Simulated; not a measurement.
# Se2Pr2Cd2Te6, a composed functional +U: a self-consistent calculation at fixed positions

Program: an electronic-structure code (development build), plane waves with its own PAW datasets. The cell is a known structure type with other elements put in, at an estimated volume. It was generated, and needn't be a real material.

## Input

Lengths are in Å, energies in eV and positions fractional. Keys for the starting density, mixing and convergence are left out.

```yaml
crystal:
  lattice:
    - [4.424518, 0.0, 0.0]
    - [2.212259, -8.07566, 0.0]
    - [0.0, 0.0, -11.579447]
  atoms:
    - { symbol: Se, position: [0.2537, 0.4926, 0.75] }
    - { symbol: Se, position: [0.7463, 0.5074, 0.25] }
    - { symbol: Pr, position: [0.0, 0.0, 0.5] }
    - { symbol: Pr, position: [0.0, 0.0, 0.0] }
    - { symbol: Cd, position: [0.46077, 0.07846, 0.25] }
    - { symbol: Cd, position: [0.53923, 0.92154, 0.75] }
    - { symbol: Te, position: [0.0647, 0.8706, 0.25] }
    - { symbol: Te, position: [0.9353, 0.1294, 0.75] }
    - { symbol: Te, position: [0.37325, 0.2535, 0.44784] }
    - { symbol: Te, position: [0.62675, 0.7465, 0.94784] }
    - { symbol: Te, position: [0.62675, 0.7465, 0.55216] }
    - { symbol: Te, position: [0.37325, 0.2535, 0.05216] }
kpoints:
  mp_grid: { grid: [4, 3, 2], shift: [0.0, 0.0, 0.0] }
magnetization:
  spin_polarized: false
scf:
  occupations: { method: methfessel_paxton, width: 0.0195 }
hamiltonian:
  pseudopotentials: { kind: paw }
  xc: { exchange: { rpw86: 0.21, rpbe: 0.79 }, correlation: lda }
  hubbard:
    projectors: all-electron-ortho-atomic
    sites: [{ species: Te, l: p, u_eff: 2.97 }]
basis:
  ecutwfc: 420
```

## Result

- Free energy: -84069.2869 eV per cell, -7005.7739 eV per atom (its zero depends on the PAW datasets)
- Energy extrapolated to zero smearing: -84069.2866 eV per cell
- Valence electrons: 194
- k-points at the start of the run: 14
- Spin: not polarised

Electrons near each atom are the smooth valence density's integral over a sphere (radii in Å: Se 1.40, Pr 1.40, Cd 1.40, Te 1.40). The spheres may overlap, only waves up to 11 Å⁻¹ are summed, and the values aren't ionic charges.

| Atom | Electrons |
|---|---|
| Se 1 | 14.55 |
| Se 2 | 14.55 |
| Pr 3 | 10.42 |
| Pr 4 | 10.42 |
| Cd 5 | 18.88 |
| Cd 6 | 18.88 |
| Te 7 | 14.29 |
| Te 8 | 14.29 |
| Te 9 | 14.22 |
| Te 10 | 14.22 |
| Te 11 | 14.22 |
| Te 12 | 14.22 |

Eigenvalues of the Hubbard occupation matrices (for one spin):

- Te 7 5p: 0.74 0.76 0.78
- Te 8 5p: 0.74 0.76 0.78
- Te 9 5p: 0.71 0.74 0.75
- Te 10 5p: 0.71 0.74 0.75
- Te 11 5p: 0.71 0.74 0.75
- Te 12 5p: 0.71 0.74 0.75

Long-wave Fourier components of the smooth valence density, as its integral over the cell times exp(-iG·r), in electrons:

| h k l | d, Å | Re | Im |
|---|---|---|---|
| 0 1 0 | 8.076 | 44.0 | 0.00 |
| 0 1 1 | 6.624 | -13.4 | 0.00 |
| 0 1 -1 | 6.624 | 13.4 | 0.00 |
| 0 0 2 | 5.790 | -27.9 | 0.00 |
| 0 1 2 | 4.705 | -3.21 | 0.00 |
| 0 1 -2 | 4.705 | -3.21 | 0.00 |
| 1 0 0 | 4.267 | -27.2 | 0.00 |
| 1 1 0 | 4.267 | -27.2 | 0.00 |
| 0 2 0 | 4.038 | 10.3 | 0.00 |
| 1 0 1 | 4.004 | -2.30 | 0.00 |
| 1 0 -1 | 4.004 | 2.30 | 0.00 |
| 1 1 1 | 4.004 | 2.31 | 0.00 |
| 1 1 -1 | 4.004 | -2.31 | 0.00 |
| 0 2 1 | 3.813 | -4.72 | 0.00 |

This state isn't known to be the ground state.
